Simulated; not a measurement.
# GeF4, PBE0: a self-consistent calculation at fixed positions

Program: an electronic-structure code (development build), plane waves with its own PAW datasets. The system is an isolated atom, molecule or cluster in a periodic box.

## Input

Lengths are in Å, energies in eV and positions fractional. Keys for the starting density, mixing and convergence are left out.

```yaml
crystal:
  lattice:
    - [14.57169, 0.0, 0.0]
    - [0.0, 13.985267, 0.0]
    - [0.0, 0.0, 14.499301]
  atoms:
    - { symbol: Ge, position: [0.501384297, 0.503499165, 0.493610154] }
    - { symbol: F, position: [0.527605009, 0.558730377, 0.594468285] }
    - { symbol: F, position: [0.403517137, 0.420437203, 0.50364657] }
    - { symbol: F, position: [0.596482863, 0.429358877, 0.457486354] }
    - { symbol: F, position: [0.471956381, 0.579562797, 0.405531715] }
kpoints:
  mp_grid: { grid: [1, 1, 1], shift: [0, 0, 0] }
magnetization:
  spin_polarized: false
scf:
  occupations: { method: gaussian, width: 0.0373 }
hamiltonian:
  pseudopotentials: { kind: paw }
  xc: pbe0
basis:
  ecutwfc: 420
```

## Result

- Free energy: -7528.9005 eV per cell, -1505.7801 eV per atom (its zero depends on the PAW datasets)
- Valence electrons: 42
- k-points at the start of the run: 1
- Spin: not polarised

Electrons near each atom are the smooth valence density's integral over a sphere (radii in Å: Ge 1.40, F 0.96). The spheres may overlap, only waves up to 11 Å⁻¹ are summed, and the values aren't ionic charges.

| Atom | Electrons |
|---|---|
| Ge 1 | 14.57 |
| F 2 | 6.76 |
| F 3 | 6.67 |
| F 4 | 6.69 |
| F 5 | 6.75 |

Long-wave Fourier components of the smooth valence density, as its integral over the cell times exp(-iG·r), in electrons:

| h k l | d, Å | Re | Im |
|---|---|---|---|
| 1 0 0 | 14.572 | -38.6 | 0.08 |
| 0 0 1 | 14.499 | -38.7 | -2.26 |
| 0 1 0 | 13.985 | -38.4 | -0.26 |
| 1 0 1 | 10.278 | 35.3 | 1.98 |
| 1 0 -1 | 10.278 | 35.7 | -1.86 |
| 1 1 0 | 10.090 | 35.4 | -1.05 |
| 1 -1 0 | 10.090 | 35.5 | 0.55 |
| 0 1 1 | 10.066 | 35.2 | 3.00 |
| 0 1 -1 | 10.066 | 35.7 | -0.68 |
| 1 1 1 | 8.282 | -32.2 | -2.60 |
| 1 1 -1 | 8.282 | -32.8 | 2.62 |
| 1 -1 1 | 8.282 | -32.7 | -0.26 |
| 1 -1 -1 | 8.282 | -32.8 | 0.70 |
| 2 0 0 | 7.286 | 29.9 | -0.16 |

This state isn't known to be the ground state.
